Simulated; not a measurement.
# Se2GaRb, PBE: a self-consistent calculation at fixed positions

Program: an electronic-structure code (development build), plane waves with its own PAW datasets. The cell is a known structure type with other elements put in, then strained and with its atoms displaced. It was generated, and needn't be a real material.

## Input

Lengths are in Å, energies in eV and positions fractional. Keys for the starting density, mixing and convergence are left out.

```yaml
crystal:
  lattice:
    - [4.120195, -0.051021, 0.043613]
    - [-2.104283, 3.630553, 0.018882]
    - [0.111964, -2.314476, 7.627565]
  atoms:
    - { symbol: Se, position: [0.219891, 0.458962, 0.698899] }
    - { symbol: Se, position: [0.757457, 0.534428, 0.305047] }
    - { symbol: Ga, position: [0.510626, 0.002434, 0.494575] }
    - { symbol: Rb, position: [0.02274, 0.02125, 0.000356] }
kpoints:
  mp_grid: { grid: [5, 5, 3], shift: [0.0, 0.0, 0.5] }
magnetization:
  spin_polarized: false
scf:
  occupations: { method: fermi_dirac }
  lower_state_search: "off"
hamiltonian:
  pseudopotentials: { kind: paw }
  xc: pbe
basis:
  ecutwfc: 420
```

## Result

- Free energy: -17991.0261 eV per cell, -4497.7565 eV per atom (its zero depends on the PAW datasets)
- Energy extrapolated to zero smearing: -17991.0228 eV per cell
- Valence electrons: 54
- k-points at the start of the run: 38
- Spin: not polarised

Electrons near each atom are the smooth valence density's integral over a sphere (radii in Å: Se 1.40, Ga 1.40, Rb 1.40). The spheres may overlap, only waves up to 11 Å⁻¹ are summed, and the values aren't ionic charges.

| Atom | Electrons |
|---|---|
| Se 1 | 14.89 |
| Se 2 | 14.92 |
| Ga 3 | 11.55 |
| Rb 4 | 7.49 |

Long-wave Fourier components of the smooth valence density, as the integral over the cell of the density times exp(-iG·r), in electrons:

| h k l | d, Å | Re | Im |
|---|---|---|---|
| 0 0 1 | 7.652 | -14.2 | -0.28 |
| 0 0 2 | 3.826 | -4.26 | 1.13 |
| 1 -1 0 | 3.567 | -1.83 | 0.59 |
| 0 1 -1 | 3.547 | -2.43 | -0.11 |
| 1 0 0 | 3.513 | -1.91 | 0.12 |
| 0 1 0 | 3.461 | -8.63 | -1.29 |
| 1 -1 1 | 3.455 | -8.68 | -1.12 |
| 1 0 -1 | 3.353 | -8.57 | -3.53 |
| 1 0 1 | 3.053 | 33.1 | 0.26 |
| 1 -1 -1 | 3.049 | 33.1 | 0.44 |
| 0 1 -2 | 3.020 | 33.1 | -0.38 |
| 0 1 1 | 2.867 | 6.51 | -0.60 |
| 1 -1 2 | 2.850 | 6.09 | 0.08 |
| 1 0 -2 | 2.762 | 5.83 | 1.67 |

This state isn't known to be the ground state.
